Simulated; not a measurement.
# Nb2SeSC, PBE: a self-consistent calculation at fixed positions

Program: an electronic-structure code (development build), plane waves with its own PAW datasets. The cell is a crystal's, with a point defect. It was generated, and needn't be a real material.

## Input

Lengths are in Å, energies in eV and positions fractional. Keys for the starting density, mixing and convergence are left out.

```yaml
crystal:
  lattice:
    - [3.241811, -0.003796, -0.030043]
    - [-1.624193, 2.801494, 0.017257]
    - [-0.07855, 0.00675, 8.650818]
  atoms:
    - { symbol: Nb, position: [0.296478, 0.634609, 0.142732] }
    - { symbol: Nb, position: [0.674473, 0.325156, 0.870783] }
    - { symbol: Se, position: [0.326703, 0.652195, 0.670779] }
    - { symbol: S, position: [0.665841, 0.281803, 0.318979] }
    - { symbol: C, position: [0.005929, 0.020277, 0.994353] }
kpoints:
  mp_grid: { grid: [6, 6, 2], shift: [0.0, 0.5, 0.0] }
magnetization:
  spin_polarized: false
scf:
  occupations: { method: fermi_dirac }
  lower_state_search: "off"
hamiltonian:
  pseudopotentials: { kind: paw }
  xc: pbe
basis:
  ecutwfc: 420
```

## Result

- Free energy: -15730.3437 eV per cell, -3146.0687 eV per atom (its zero depends on the PAW datasets)
- Energy extrapolated to zero smearing: -15730.3206 eV per cell
- Valence electrons: 52
- k-points at the start of the run: 36
- Spin: not polarised

Electrons near each atom are the smooth valence density's integral over a sphere (radii in Å: Nb 1.40, Se 1.40, S 1.32, C 1.06). The spheres may overlap, only waves up to 11 Å⁻¹ are summed, and the values aren't ionic charges.

| Atom | Electrons |
|---|---|
| Nb 1 | 11.73 |
| Nb 2 | 11.86 |
| Se 3 | 15.22 |
| S 4 | 5.56 |
| C 5 | 4.08 |

Long-wave Fourier components of the smooth valence density, as its integral over the cell times exp(-iG·r), in electrons:

| h k l | d, Å | Re | Im |
|---|---|---|---|
| 0 0 1 | 8.650 | 9.77 | 7.85 |
| 0 0 2 | 4.325 | -9.10 | -7.41 |
| 0 0 3 | 2.883 | 4.46 | 1.44 |
| 1 -1 0 | 2.808 | -11.3 | 8.15 |
| 1 0 0 | 2.802 | -8.43 | -7.70 |
| 0 1 0 | 2.800 | -11.3 | 5.02 |
| 1 -1 -1 | 2.684 | 2.38 | -1.06 |
| 1 0 -1 | 2.678 | 0.61 | 7.21 |
| 0 1 1 | 2.665 | -1.11 | -7.74 |
| 0 1 -1 | 2.662 | 2.57 | -0.67 |
| 1 -1 1 | 2.658 | -1.17 | -6.24 |
| 1 0 1 | 2.654 | 3.14 | -0.18 |
| 1 -1 -2 | 2.373 | -10.2 | -6.71 |
| 1 0 -2 | 2.368 | 21.8 | 2.06 |

This state isn't known to be the ground state.
